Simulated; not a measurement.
# AsY, r2SCAN with spin-orbit coupling: a self-consistent calculation at fixed positions

Program: an electronic-structure code (development build), plane waves with its own PAW datasets. The cell is a known structure type with other elements put in, then strained and with its atoms displaced. It was generated, and needn't be a real material.

## Input

Lengths are in Å, energies in eV and positions fractional. Keys for the starting density, mixing and convergence are left out.

```yaml
crystal:
  lattice:
    - [3.71813, -0.089363, 0.004926]
    - [-0.089363, 3.771153, -0.099805]
    - [0.004926, -0.099805, 3.87879]
  atoms:
    - { symbol: As, position: [0.93582, 0.987834, 0.99615] }
    - { symbol: "Y", position: [0.451348, 0.529814, 0.50202] }
kpoints:
  mp_grid: { grid: [5, 5, 5], shift: [0.5, 0.5, 0.5] }
magnetization:
  noncollinear: true
  spin_orbit: true
scf:
  occupations: { method: fermi_dirac }
hamiltonian:
  pseudopotentials: { kind: paw_fr }
  xc: r2scan
basis:
  ecutwfc: 500
```

## Result

- Free energy: -8718.8191 eV per cell, -4359.4096 eV per atom (its zero depends on the PAW datasets)
- Energy extrapolated to zero smearing: -8718.8097 eV per cell
- Valence electrons: 26
- k-points at the start of the run: 63
- Spin: spinor wavefunctions, with every site's spin moment under 0.01 μB

Electrons near each atom are the smooth valence density's integral over a sphere (radii in Å: As 1.40, Y 1.40). The spheres may overlap, only waves up to 11 Å⁻¹ are summed, and the values aren't ionic charges.

| Atom | Electrons |
|---|---|
| As 1 | 14.04 |
| Y 2 | 8.66 |

Long-wave Fourier components of the smooth valence density, as the integral over the cell of the density times exp(-iG·r), in electrons:

| h k l | d, Å | Re | Im |
|---|---|---|---|
| 0 0 1 | 3.875 | 5.14 | 0.38 |
| 0 1 0 | 3.764 | 5.22 | 2.13 |
| 1 0 0 | 3.715 | 4.51 | 2.62 |
| 0 1 -1 | 2.773 | 14.2 | -0.33 |
| 1 -1 0 | 2.709 | 12.9 | 5.19 |
| 1 0 1 | 2.683 | 12.8 | 5.16 |
| 1 0 -1 | 2.681 | 12.9 | 4.85 |
| 0 1 1 | 2.632 | 13.4 | 0.04 |
| 1 1 0 | 2.583 | 12.2 | 4.66 |
| 1 -1 1 | 2.261 | 4.28 | 1.07 |
| 1 1 -1 | 2.185 | 3.50 | 2.92 |
| 1 -1 -1 | 2.182 | 4.33 | 0.64 |
| 1 1 1 | 2.115 | 3.25 | 3.22 |
| 0 0 2 | 1.937 | 9.43 | 0.27 |

This state isn't known to be the ground state.
